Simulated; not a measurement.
# CsEuCl3, r2SCAN: a self-consistent calculation at fixed positions

Program: an electronic-structure code (development build), plane waves with its own PAW datasets. The cell is a slab in vacuum. It was generated, and needn't be a real material.

## Input

Lengths are in Å, energies in eV and positions fractional. Keys for the starting density, mixing and convergence are left out.

```yaml
crystal:
  lattice:
    - [12.747058, 0.0, 0.0]
    - [-0.03897, 5.733941, 0.0]
    - [0.0, 0.0, 10.986573]
  atoms:
    - { symbol: Cs, position: [0.910001, 0.991164, 0.043174] }
    - { symbol: Eu, position: [0.20727, 0.522569, 0.184833] }
    - { symbol: Cl, position: [0.688406, 0.514035, 0.161416] }
    - { symbol: Cl, position: [0.388164, 0.516703, 0.065279] }
    - { symbol: Cl, position: [0.206723, 0.006075, 0.180002] }
kpoints:
  mp_grid: { grid: [2, 3, 1], shift: [0.5, 0.0, 0.0] }
magnetization:
  spin_polarized: false
scf:
  occupations: { method: fermi_dirac }
  lower_state_search: standard
hamiltonian:
  pseudopotentials: { kind: paw }
  xc: r2scan
basis:
  ecutwfc: 500
```

## Result

- Free energy: -17716.1114 eV per cell, -3543.2223 eV per atom (its zero depends on the PAW datasets)
- Energy extrapolated to zero smearing: -17716.0151 eV per cell
- Valence electrons: 47
- k-points at the start of the run: 3
- Spin: not polarised

Electrons near each atom are the smooth valence density's integral over a sphere (radii in Å: Cs 1.40, Eu 1.40, Cl 1.28). The spheres may overlap, only waves up to 11 Å⁻¹ are summed, and the values aren't ionic charges.

| Atom | Electrons |
|---|---|
| Cs 1 | 6.65 |
| Eu 2 | 14.73 |
| Cl 3 | 6.12 |
| Cl 4 | 6.17 |
| Cl 5 | 6.22 |

Long-wave Fourier components of the smooth valence density, as its integral over the cell times exp(-iG·r), in electrons:

| h k l | d, Å | Re | Im |
|---|---|---|---|
| 1 0 0 | 12.747 | 4.61 | -15.4 |
| 0 0 1 | 10.987 | 26.9 | -31.5 |
| 1 0 1 | 8.322 | -12.0 | -8.23 |
| 1 0 -1 | 8.322 | 16.5 | -2.66 |
| 2 0 0 | 6.373 | -18.4 | -2.86 |
| 0 1 0 | 5.734 | -13.4 | 3.24 |
| 2 0 1 | 5.513 | -14.8 | 22.3 |
| 2 0 -1 | 5.513 | 3.13 | -13.5 |
| 0 0 2 | 5.493 | -6.47 | -27.5 |
| 1 -1 0 | 5.243 | 8.23 | 8.36 |
| 1 1 0 | 5.216 | 10.9 | 8.50 |
| 0 1 1 | 5.083 | -3.22 | 14.2 |
| 0 1 -1 | 5.083 | -7.80 | -10.6 |
| 1 0 2 | 5.045 | -11.1 | 8.72 |

This state isn't known to be the ground state.
